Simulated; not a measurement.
# NaO2Cu, CAM-B3LYP: a self-consistent calculation at fixed positions

Program: an electronic-structure code (development build), plane waves with its own PAW datasets. The cell is strained, with displaced atoms. It was generated, and needn't be a real material.

## Input

Lengths are in Å, energies in eV and positions fractional. Keys for the starting density, mixing and convergence are left out.

```yaml
crystal:
  lattice:
    - [-0.004105, 2.763589, -0.002374]
    - [3.177854, -1.38654, -0.000794]
    - [-0.052564, 1.386406, -5.267591]
  atoms:
    - { symbol: Na, position: [0.552284, 0.470284, 0.483796] }
    - { symbol: O, position: [0.347717, 0.870194, 0.201219] }
    - { symbol: O, position: [0.64512, 0.094365, 0.787117] }
    - { symbol: Cu, position: [0.995134, 0.071783, 0.035071], spin: 1.0 }
kpoints:
  mp_grid: { grid: [4, 3, 2], shift: [0, 0, 0] }
magnetization:
  spin_polarized: true
scf:
  occupations: { method: fermi_dirac, width: 0.0113 }
hamiltonian:
  pseudopotentials: { kind: paw }
  xc: cam_b3lyp
basis:
  ecutwfc: 420
```

## Result

The hybrid ran on the mesh above. Its free energy and density were then corrected to a 7×6×4 mesh, by adding the change that a BLYP run showed between the two meshes.

- Free energy: -9259.0057 eV per cell, -2314.7514 eV per atom (its zero depends on the PAW datasets)
- Valence electrons: 40
- k-points at the start of the run: 14
- Spin: collinear, with every site's spin moment under 0.01 μB

Electrons near each atom are the smooth valence density's integral over a sphere (radii in Å: Na 1.40, O 0.95, Cu 1.40). The spheres may overlap, only waves up to 11 Å⁻¹ are summed, and the values aren't ionic charges.

| Atom | Electrons |
|---|---|
| Na 1 | 8.42 |
| O 2 | 5.81 |
| O 3 | 5.62 |
| Cu 4 | 19.97 |

Long-wave Fourier components of the smooth valence density, as its integral over the cell times exp(-iG·r), in electrons:

| h k l | d, Å | Re | Im |
|---|---|---|---|
| 0 0 1 | 5.266 | 11.7 | -4.36 |
| 0 1 0 | 3.176 | 13.6 | -6.83 |
| 0 1 -1 | 2.730 | 16.2 | -2.78 |
| 0 1 1 | 2.709 | 23.6 | -5.69 |
| 0 0 2 | 2.633 | 11.3 | -4.99 |
| 1 -1 1 | 2.469 | 3.32 | 6.07 |
| 1 -1 0 | 2.463 | 9.34 | 3.70 |
| 1 0 0 | 2.462 | 2.68 | 2.21 |
| 1 0 1 | 2.460 | 11.5 | -4.23 |
| 1 -1 2 | 2.061 | 21.4 | -1.27 |
| 1 0 -1 | 2.055 | 20.1 | 0.52 |
| 1 0 2 | 2.051 | 5.86 | -3.89 |
| 1 -1 -1 | 2.051 | 4.17 | 10.6 |
| 0 1 -2 | 2.036 | 0.08 | -0.27 |

This state isn't known to be the ground state.
